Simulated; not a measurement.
# Ca2H2Cl2PrO3Co, PBE: a self-consistent calculation at fixed positions

Program: an electronic-structure code (development build), plane waves with its own PAW datasets. The cell is a stack of two films. It was generated, and needn't be a real material.

## Input

Lengths are in Å, energies in eV and positions fractional. Keys for the starting density, mixing and convergence are left out.

```yaml
crystal:
  lattice:
    - [3.909617, -0.176583, -0.056913]
    - [-0.176583, 3.871801, -0.011798]
    - [-0.167634, -0.03475, 11.619292]
  atoms:
    - { symbol: Ca, position: [0.563128, 0.192032, 0.394014] }
    - { symbol: Ca, position: [0.045788, 0.699829, 0.219683] }
    - { symbol: H, position: [0.559397, 0.718675, 0.317179] }
    - { symbol: H, position: [0.026053, 0.22878, 0.318451] }
    - { symbol: Cl, position: [0.589491, 0.19192, 0.128689] }
    - { symbol: Cl, position: [0.076439, 0.738714, 0.48885] }
    - { symbol: Pr, position: [0.50459, 0.108238, 0.880621] }
    - { symbol: O, position: [0.024181, 0.139933, 0.715285] }
    - { symbol: O, position: [0.968973, 0.588895, 0.88883] }
    - { symbol: O, position: [0.502096, 0.634351, 0.713637] }
    - { symbol: Co, position: [0.972456, 0.630871, 0.734215] }
kpoints:
  mp_grid: { grid: [5, 5, 2], shift: [0.0, 0.0, 0.5] }
magnetization:
  spin_polarized: false
scf:
  occupations: { method: fermi_dirac }
  lower_state_search: "off"
hamiltonian:
  pseudopotentials: { kind: paw }
  xc: pbe
basis:
  ecutwfc: 420
```

## Result

- Free energy: -19595.1858 eV per cell, -1781.3805 eV per atom (its zero depends on the PAW datasets)
- Energy extrapolated to zero smearing: -19594.9043 eV per cell
- Valence electrons: 84
- k-points at the start of the run: 25
- Spin: not polarised

Electrons near each atom are the smooth valence density's integral over a sphere (radii in Å: Ca 1.40, H 0.66, Cl 1.28, Pr 1.40, O 0.95, Co 1.39). The spheres may overlap, only waves up to 11 Å⁻¹ are summed, and the values aren't ionic charges.

| Atom | Electrons |
|---|---|
| Ca 1 | 8.54 |
| Ca 2 | 8.50 |
| H 3 | 0.71 |
| H 4 | 0.71 |
| Cl 5 | 6.28 |
| Cl 6 | 6.23 |
| Pr 7 | 10.32 |
| O 8 | 5.55 |
| O 9 | 5.61 |
| O 10 | 5.56 |
| Co 11 | 17.46 |

Long-wave Fourier components of the smooth valence density, as its integral over the cell times exp(-iG·r), in electrons:

| h k l | d, Å | Re | Im |
|---|---|---|---|
| 0 0 1 | 11.615 | 0.49 | 17.9 |
| 0 0 2 | 5.808 | -25.1 | 9.02 |
| 1 0 0 | 3.896 | 11.6 | 4.11 |
| 0 0 3 | 3.872 | -3.94 | -14.8 |
| 0 1 0 | 3.860 | -6.42 | 8.39 |
| 1 0 -1 | 3.727 | -2.57 | -9.27 |
| 0 1 -1 | 3.672 | 9.71 | 5.11 |
| 1 0 1 | 3.662 | -4.27 | 13.6 |
| 0 1 1 | 3.654 | -7.80 | -12.3 |
| 1 0 -2 | 3.280 | -13.6 | 6.29 |
| 0 1 -2 | 3.227 | 3.67 | -15.4 |
| 0 1 2 | 3.203 | 16.6 | -7.55 |
| 1 0 2 | 3.192 | -16.5 | -8.73 |
| 0 0 4 | 2.904 | 6.06 | 19.8 |

This state isn't known to be the ground state.
